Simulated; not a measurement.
# Er8Ga23Ge, a composed functional: a self-consistent calculation at fixed positions

Program: an electronic-structure code (development build), plane waves with its own PAW datasets. The cell is a crystal's, with a point defect. It was generated, and needn't be a real material.

## Input

Lengths are in Å, energies in eV and positions fractional. Keys for the starting density, mixing and convergence are left out.

```yaml
crystal:
  lattice:
    - [8.021155, -0.128278, 0.200766]
    - [-0.027895, 8.632208, 4.202634]
    - [0.200766, -0.031509, 8.468285]
  atoms:
    - { symbol: Er, position: [0.006169, 0.017087, 0.997344] }
    - { symbol: Er, position: [0.98959, 0.999837, 0.513969] }
    - { symbol: Er, position: [0.985201, 0.497356, 0.245593] }
    - { symbol: Er, position: [0.006564, 0.498998, 0.748971] }
    - { symbol: Er, position: [0.502764, 0.006102, 0.992713] }
    - { symbol: Er, position: [0.496397, 0.012122, 0.475932] }
    - { symbol: Er, position: [0.501266, 0.502168, 0.243504] }
    - { symbol: Er, position: [0.485263, 0.498583, 0.735583] }
    - { symbol: Ga, position: [0.027273, 0.242135, 0.118059] }
    - { symbol: Ga, position: [0.008069, 0.245652, 0.630211] }
    - { symbol: Ga, position: [0.994316, 0.745006, 0.385858] }
    - { symbol: Ga, position: [0.986153, 0.741514, 0.862456] }
    - { symbol: Ga, position: [0.504277, 0.265993, 0.126668] }
    - { symbol: Ga, position: [0.48521, 0.234301, 0.633442] }
    - { symbol: Ga, position: [0.503228, 0.75038, 0.367662] }
    - { symbol: Ga, position: [0.501729, 0.746232, 0.88196] }
    - { symbol: Ga, position: [0.246096, 0.975809, 0.268141] }
    - { symbol: Ga, position: [0.248276, 0.988317, 0.766214] }
    - { symbol: Ga, position: [0.260985, 0.501382, 0.987309] }
    - { symbol: Ga, position: [0.251809, 0.493904, 0.521851] }
    - { symbol: Ga, position: [0.744944, 0.993477, 0.265828] }
    - { symbol: Ga, position: [0.74787, 0.999141, 0.759908] }
    - { symbol: Ga, position: [0.731569, 0.498807, 0.99806] }
    - { symbol: Ge, position: [0.751085, 0.495127, 0.497539] }
    - { symbol: Ga, position: [0.244171, 0.251769, 0.370555] }
    - { symbol: Ga, position: [0.24919, 0.263693, 0.87382] }
    - { symbol: Ga, position: [0.238665, 0.754427, 0.134234] }
    - { symbol: Ga, position: [0.247166, 0.752063, 0.630052] }
    - { symbol: Ga, position: [0.762943, 0.24354, 0.384017] }
    - { symbol: Ga, position: [0.777971, 0.251968, 0.880784] }
    - { symbol: Ga, position: [0.757153, 0.748687, 0.123957] }
    - { symbol: Ga, position: [0.767612, 0.747285, 0.63111] }
kpoints:
  mp_grid: { grid: [3, 2, 3], shift: [0.5, 0.0, 0.0] }
magnetization:
  spin_polarized: false
scf:
  occupations: { method: fermi_dirac, width: 0.1093 }
  lower_state_search: "off"
hamiltonian:
  pseudopotentials: { kind: paw }
  xc:
    exchange: { pbe: { weight: 1.0, kappa: 0.993, mu: 0.129 } }
    correlation: pbe
basis:
  ecutwfc: 420
```

## Result

- Free energy: -186057.3487 eV per cell, -5814.2921 eV per atom (its zero depends on the PAW datasets)
- Energy extrapolated to zero smearing: -186055.1026 eV per cell
- Valence electrons: 489
- k-points at the start of the run: 10
- Spin: not polarised

Electrons near each atom are the smooth valence density's integral over a sphere (radii in Å: Er 1.40, Ga 1.40, Ge 1.40). The spheres may overlap, only waves up to 11 Å⁻¹ are summed, and the values aren't ionic charges.

| Atom | Electrons |
|---|---|
| Er 1 | 20.20 |
| Er 2 | 20.18 |
| Er 3 | 20.16 |
| Er 4 | 20.23 |
| Er 5 | 20.14 |
| Er 6 | 20.17 |
| Er 7 | 20.15 |
| Er 8 | 20.23 |
| Ga 9 | 12.04 |
| Ga 10 | 11.98 |
| Ga 11 | 11.98 |
| Ga 12 | 12.01 |
| Ga 13 | 12.01 |
| Ga 14 | 11.98 |
| Ga 15 | 11.93 |
| Ga 16 | 11.90 |
| Ga 17 | 12.01 |
| Ga 18 | 11.99 |
| Ga 19 | 12.03 |
| Ga 20 | 12.05 |
| Ga 21 | 12.02 |
| Ga 22 | 12.03 |
| Ga 23 | 12.06 |
| Ge 24 | 12.87 |
| Ga 25 | 11.99 |
| Ga 26 | 12.15 |
| Ga 27 | 11.97 |
| Ga 28 | 12.01 |
| Ga 29 | 12.00 |
| Ga 30 | 12.01 |
| Ga 31 | 11.98 |
| Ga 32 | 12.05 |

Long-wave Fourier components of the smooth valence density, as the integral over the cell of the density times exp(-iG·r), in electrons:

| h k l | d, Å | Re | Im |
|---|---|---|---|
| 0 1 0 | 8.645 | -2.33 | -2.33 |
| 1 0 0 | 8.011 | 3.94 | -1.28 |
| 0 0 1 | 7.618 | -1.02 | 4.24 |
| 0 1 1 | 7.581 | 0.17 | -4.60 |
| 1 -1 0 | 5.968 | 5.34 | 1.78 |
| 1 1 0 | 5.788 | -0.94 | -0.20 |
| 1 0 1 | 5.685 | 3.64 | 5.24 |
| 1 1 1 | 5.591 | -7.84 | -5.51 |
| 1 -1 -1 | 5.426 | 9.46 | 1.41 |
| 1 0 -1 | 5.369 | -7.97 | -8.90 |
| 0 1 -1 | 4.777 | -3.28 | 0.42 |
| 0 2 1 | 4.749 | 1.59 | 1.17 |
| 0 2 0 | 4.322 | 55.8 | -1.98 |
| 0 1 2 | 4.230 | 54.0 | 5.89 |

This state isn't known to be the ground state. Spin polarisation was switched off, and a magnetic state may lie much lower.
